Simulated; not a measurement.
# NOH3, PBE: a self-consistent calculation at fixed positions

Program: an electronic-structure code (development build), plane waves with its own PAW datasets. The system is an isolated atom, molecule or cluster in a periodic box.

## Input

Lengths are in Å, energies in eV and positions fractional. Keys for the starting density, mixing and convergence are left out.

```yaml
crystal:
  lattice:
    - [10.04567, 0.0, 0.0]
    - [0.0, 10.200322, 0.0]
    - [0.0, 0.0, 9.15293]
  atoms:
    - { symbol: "N", position: [0.501270754, 0.439729044, 0.55041491] }
    - { symbol: O, position: [0.49499132, 0.566381019, 0.549586936] }
    - { symbol: H, position: [0.5903687, 0.403420705, 0.544833522] }
    - { symbol: H, position: [0.457901809, 0.418428794, 0.44958509] }
    - { symbol: H, position: [0.4096313, 0.596579295, 0.53475706] }
kpoints:
  mp_grid: { grid: [1, 1, 1], shift: [0.0, 0.0, 0.0] }
magnetization:
  spin_polarized: false
scf:
  occupations: { method: gaussian, width: 0.0408 }
  lower_state_search: "off"
hamiltonian:
  pseudopotentials: { kind: paw }
  xc: pbe
basis:
  ecutwfc: 420
```

## Result

- Free energy: -996.5626 eV per cell, -199.3125 eV per atom (its zero depends on the PAW datasets)
- Energy extrapolated to zero smearing: -996.5626 eV per cell
- Valence electrons: 14
- k-points at the start of the run: 1
- Spin: not polarised

Electrons near each atom are the smooth valence density's integral over a sphere (radii in Å: N 1.02, O 0.95, H 0.66). The spheres may overlap, only waves up to 11 Å⁻¹ are summed, and the values aren't ionic charges.

| Atom | Electrons |
|---|---|
| N 1 | 5.83 |
| O 2 | 6.19 |
| H 3 | 1.06 |
| H 4 | 0.94 |
| H 5 | 1.18 |

Long-wave Fourier components of the smooth valence density, as its integral over the cell times exp(-iG·r), in electrons:

| h k l | d, Å | Re | Im |
|---|---|---|---|
| 0 1 0 | 10.200 | -12.2 | 0.13 |
| 1 0 0 | 10.046 | -13.3 | -0.33 |
| 0 0 1 | 9.153 | -12.7 | 3.60 |
| 1 1 0 | 7.157 | 11.9 | 0.11 |
| 1 -1 0 | 7.157 | 11.2 | 0.45 |
| 0 1 1 | 6.812 | 10.9 | -3.31 |
| 0 1 -1 | 6.812 | 11.3 | 2.99 |
| 1 0 1 | 6.766 | 12.0 | -3.13 |
| 1 0 -1 | 6.766 | 12.0 | 3.72 |
| 1 1 1 | 5.638 | -10.6 | 3.06 |
| 1 1 -1 | 5.638 | -11.0 | -3.19 |
| 1 -1 1 | 5.638 | -10.4 | 2.43 |
| 1 -1 -1 | 5.638 | -9.97 | -3.32 |
| 0 2 0 | 5.100 | 7.69 | -0.29 |

This state isn't known to be the ground state.
